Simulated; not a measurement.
# O3NCH3, r2SCAN: a self-consistent calculation at fixed positions

Program: an electronic-structure code (development build), plane waves with its own PAW datasets. The system is an isolated atom, molecule or cluster in a periodic box.

## Input

Lengths are in Å, energies in eV and positions fractional. Keys for the starting density, mixing and convergence are left out.

```yaml
crystal:
  lattice:
    - [13.222435, 0.0, 0.0]
    - [0.0, 13.527981, 0.0]
    - [0.0, 0.0, 12.289856]
  atoms:
    - { symbol: O, position: [0.54791086, 0.420833996, 0.515565669] }
    - { symbol: "N", position: [0.539822054, 0.520864985, 0.546241755] }
    - { symbol: O, position: [0.610607854, 0.558671316, 0.484414624] }
    - { symbol: C, position: [0.432538762, 0.54471759, 0.508974914] }
    - { symbol: O, position: [0.398643423, 0.535383345, 0.418940014] }
    - { symbol: H, position: [0.50985793, 0.38059726, 0.581059986] }
    - { symbol: H, position: [0.604625453, 0.61940274, 0.50810055] }
    - { symbol: H, position: [0.389392146, 0.575709842, 0.571967916] }
kpoints:
  mp_grid: { grid: [1, 1, 1], shift: [0.0, 0.0, 0.0] }
magnetization:
  spin_polarized: false
scf:
  occupations: { method: gaussian, width: 0.0785 }
  lower_state_search: "off"
hamiltonian:
  pseudopotentials: { kind: paw }
  xc: r2scan
basis:
  ecutwfc: 500
```

## Result

- Free energy: -2382.7942 eV per cell, -297.8493 eV per atom (its zero depends on the PAW datasets)
- Energy extrapolated to zero smearing: -2382.7942 eV per cell
- Valence electrons: 30
- k-points at the start of the run: 1
- Spin: not polarised

Electrons near each atom are the smooth valence density's integral over a sphere (radii in Å: O 0.95, N 1.02, C 1.06, H 0.66). The spheres may overlap, only waves up to 11 Å⁻¹ are summed, and the values aren't ionic charges.

| Atom | Electrons |
|---|---|
| O 1 | 5.85 |
| N 2 | 5.79 |
| O 3 | 6.21 |
| C 4 | 5.19 |
| O 5 | 5.95 |
| H 6 | 0.78 |
| H 7 | 1.34 |
| H 8 | 0.94 |

Long-wave Fourier components of the smooth valence density, as its integral over the cell times exp(-iG·r), in electrons:

| h k l | d, Å | Re | Im |
|---|---|---|---|
| 0 1 0 | 13.528 | -27.4 | 2.69 |
| 1 0 0 | 13.222 | -25.6 | 1.73 |
| 0 0 1 | 12.290 | -28.0 | -0.60 |
| 1 1 0 | 9.456 | 23.9 | -3.01 |
| 1 -1 0 | 9.456 | 22.8 | 0.39 |
| 0 1 1 | 9.097 | 26.4 | -1.72 |
| 0 1 -1 | 9.097 | 24.6 | -3.13 |
| 1 0 1 | 9.002 | 22.2 | -2.06 |
| 1 0 -1 | 9.002 | 25.5 | -2.18 |
| 1 1 1 | 7.494 | -21.4 | 2.94 |
| 1 1 -1 | 7.494 | -23.0 | 3.45 |
| 1 -1 1 | 7.494 | -19.1 | 0.08 |
| 1 -1 -1 | 7.494 | -23.7 | 0.29 |
| 0 2 0 | 6.764 | 20.7 | -5.24 |

This state isn't known to be the ground state.
